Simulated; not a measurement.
# EuCo2Al9, a composed functional: a self-consistent calculation at fixed positions

Program: an electronic-structure code (development build), plane waves with its own PAW datasets. The cell is a slab in vacuum. It was generated, and needn't be a real material.

## Input

Lengths are in Å, energies in eV and positions fractional. Keys for the starting density, mixing and convergence are left out.

```yaml
crystal:
  lattice:
    - [3.938092, 0.0, 0.0]
    - [0.192042, -13.804488, 0.0]
    - [0.0, 0.0, 19.70299035]
  atoms:
    - { symbol: Eu, position: [0.971577, 0.603708, 0.56711535] }
    - { symbol: Co, position: [0.983484, 0.259648, 0.56022112] }
    - { symbol: Co, position: [0.994838, 0.923593, 0.56573114] }
    - { symbol: Al, position: [0.015075, 0.832906, 0.45933745] }
    - { symbol: Al, position: [0.977641, 0.095942, 0.5685934] }
    - { symbol: Al, position: [0.985524, 0.335553, 0.46626318] }
    - { symbol: Al, position: [0.548202, 0.184481, 0.49275151] }
    - { symbol: Al, position: [0.446957, 0.804939, 0.56286285] }
    - { symbol: Al, position: [0.516153, 0.694808, 0.4314066] }
    - { symbol: Al, position: [0.493205, 0.486689, 0.43264334] }
    - { symbol: Al, position: [0.524152, 0.373364, 0.56369069] }
    - { symbol: Al, position: [0.450555, 0.983728, 0.48414394] }
kpoints:
  mp_grid: { grid: [5, 2, 1], shift: [0.5, 0.0, 0.0] }
magnetization:
  spin_polarized: false
scf:
  occupations: { method: fermi_dirac }
hamiltonian:
  pseudopotentials: { kind: paw }
  xc: { exchange: r2scan, correlation: pbe }
efield:
  axis: 3
  dipole_correction: true
  amplitude: 0.046
basis:
  ecutwfc: 500
```

## Result

- Free energy: -23888.0899 eV per cell, -1990.6742 eV per atom (its zero depends on the PAW datasets)
- Energy extrapolated to zero smearing: -23887.8866 eV per cell
- Valence electrons: 78
- k-points at the start of the run: 6
- Spin: not polarised

Electrons near each atom are the smooth valence density's integral over a sphere (radii in Å: Eu 1.40, Co 1.39, Al 1.40). The spheres may overlap, only waves up to 11 Å⁻¹ are summed, and the values aren't ionic charges.

| Atom | Electrons |
|---|---|
| Eu 1 | 14.60 |
| Co 2 | 16.91 |
| Co 3 | 16.58 |
| Al 4 | 1.96 |
| Al 5 | 2.12 |
| Al 6 | 2.16 |
| Al 7 | 2.00 |
| Al 8 | 1.97 |
| Al 9 | 1.74 |
| Al 10 | 1.68 |
| Al 11 | 1.94 |
| Al 12 | 1.86 |

Long-wave Fourier components of the smooth valence density, as its integral over the cell times exp(-iG·r), in electrons:

| h k l | d, Å | Re | Im |
|---|---|---|---|
| 0 0 1 | 19.703 | -70.9 | 19.1 |
| 0 1 0 | 13.805 | 2.31 | 0.12 |
| 0 1 1 | 11.306 | -1.94 | 2.44 |
| 0 1 -1 | 11.306 | -2.95 | -1.66 |
| 0 0 2 | 9.851 | 52.1 | -34.0 |
| 0 1 2 | 8.019 | 1.69 | -5.18 |
| 0 1 -2 | 8.019 | 3.64 | 1.90 |
| 0 2 0 | 6.902 | -4.90 | 4.18 |
| 0 0 3 | 6.568 | -27.3 | 41.8 |
| 0 2 1 | 6.514 | 4.25 | -4.84 |
| 0 2 -1 | 6.514 | 5.17 | -3.08 |
| 0 1 3 | 5.931 | -1.15 | 7.14 |
| 0 1 -3 | 5.931 | -4.03 | -1.20 |
| 0 2 2 | 5.653 | -3.25 | 5.04 |

This state isn't known to be the ground state.
